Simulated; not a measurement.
# La6As6, RPBE with spin-orbit coupling: a self-consistent calculation at fixed positions

Program: an electronic-structure code (development build), plane waves with its own PAW datasets. The cell is a known structure type with other elements put in, then strained and with its atoms displaced. It was generated, and needn't be a real material.

## Input

Lengths are in Å, energies in eV and positions fractional. Keys for the starting density, mixing and convergence are left out.

```yaml
crystal:
  lattice:
    - [7.989358, 0.044012, 0.022008]
    - [-3.956563, 6.845703, -0.072785]
    - [0.016567, -0.053701, 6.017177]
  atoms:
    - { symbol: La, position: [0.635434, 0.007222, 0.52228] }
    - { symbol: La, position: [0.343282, 0.347091, 0.490446] }
    - { symbol: La, position: [0.983619, 0.631809, 0.517476] }
    - { symbol: As, position: [0.003801, 0.003677, 0.283658] }
    - { symbol: As, position: [0.972093, 0.966141, 0.693539] }
    - { symbol: La, position: [0.314028, 0.002674, 0.996032] }
    - { symbol: La, position: [0.658717, 0.673803, 0.990973] }
    - { symbol: La, position: [0.972353, 0.308522, 0.000179] }
    - { symbol: As, position: [0.316885, 0.633512, 0.194178] }
    - { symbol: As, position: [0.344091, 0.648388, 0.783595] }
    - { symbol: As, position: [0.64705, 0.321012, 0.186979] }
    - { symbol: As, position: [0.66928, 0.307545, 0.789681] }
kpoints:
  mp_grid: { grid: [3, 3, 3], shift: [0.5, 0.5, 0.0] }
magnetization:
  noncollinear: true
  spin_orbit: true
scf:
  occupations: { method: cold, width: 0.0235 }
hamiltonian:
  pseudopotentials: { kind: paw_fr }
  xc: rpbe
basis:
  ecutwfc: 420
```

## Result

- Free energy: -66775.8183 eV per cell, -5564.6515 eV per atom (its zero depends on the PAW datasets)
- Energy extrapolated to zero smearing: -66775.8186 eV per cell
- Valence electrons: 156
- k-points at the start of the run: 14
- Spin: spinor wavefunctions, with every site's spin moment under 0.01 μB

Electrons near each atom are the smooth valence density's integral over a sphere (radii in Å: La 1.40, As 1.40). The spheres may overlap, only waves up to 11 Å⁻¹ are summed, and the values aren't ionic charges.

| Atom | Electrons |
|---|---|
| La 1 | 8.27 |
| La 2 | 8.25 |
| La 3 | 8.23 |
| As 4 | 14.18 |
| As 5 | 14.22 |
| La 6 | 8.28 |
| La 7 | 8.34 |
| La 8 | 8.35 |
| As 9 | 14.25 |
| As 10 | 14.30 |
| As 11 | 14.34 |
| As 12 | 14.44 |

Long-wave Fourier components of the smooth valence density, as its integral over the cell times exp(-iG·r), in electrons:

| h k l | d, Å | Re | Im |
|---|---|---|---|
| 1 0 0 | 6.939 | -2.46 | 2.12 |
| 1 -1 0 | 6.872 | 0.46 | 2.03 |
| 0 1 0 | 6.867 | -1.63 | -3.11 |
| 0 0 1 | 6.016 | 8.58 | 2.84 |
| 0 1 -1 | 4.566 | -7.32 | -3.49 |
| 1 -1 1 | 4.558 | -12.4 | -3.03 |
| 1 0 -1 | 4.555 | -6.95 | 1.86 |
| 1 0 1 | 4.536 | -18.2 | -1.28 |
| 1 -1 -1 | 4.496 | -9.75 | 4.01 |
| 0 1 1 | 4.485 | -15.5 | -1.13 |
| 2 -1 0 | 3.994 | 51.5 | -4.58 |
| 1 1 0 | 3.991 | 52.3 | 9.78 |
| 1 -2 0 | 3.953 | 51.6 | -15.2 |
| 2 0 0 | 3.470 | 2.47 | 3.11 |

This state isn't known to be the ground state.
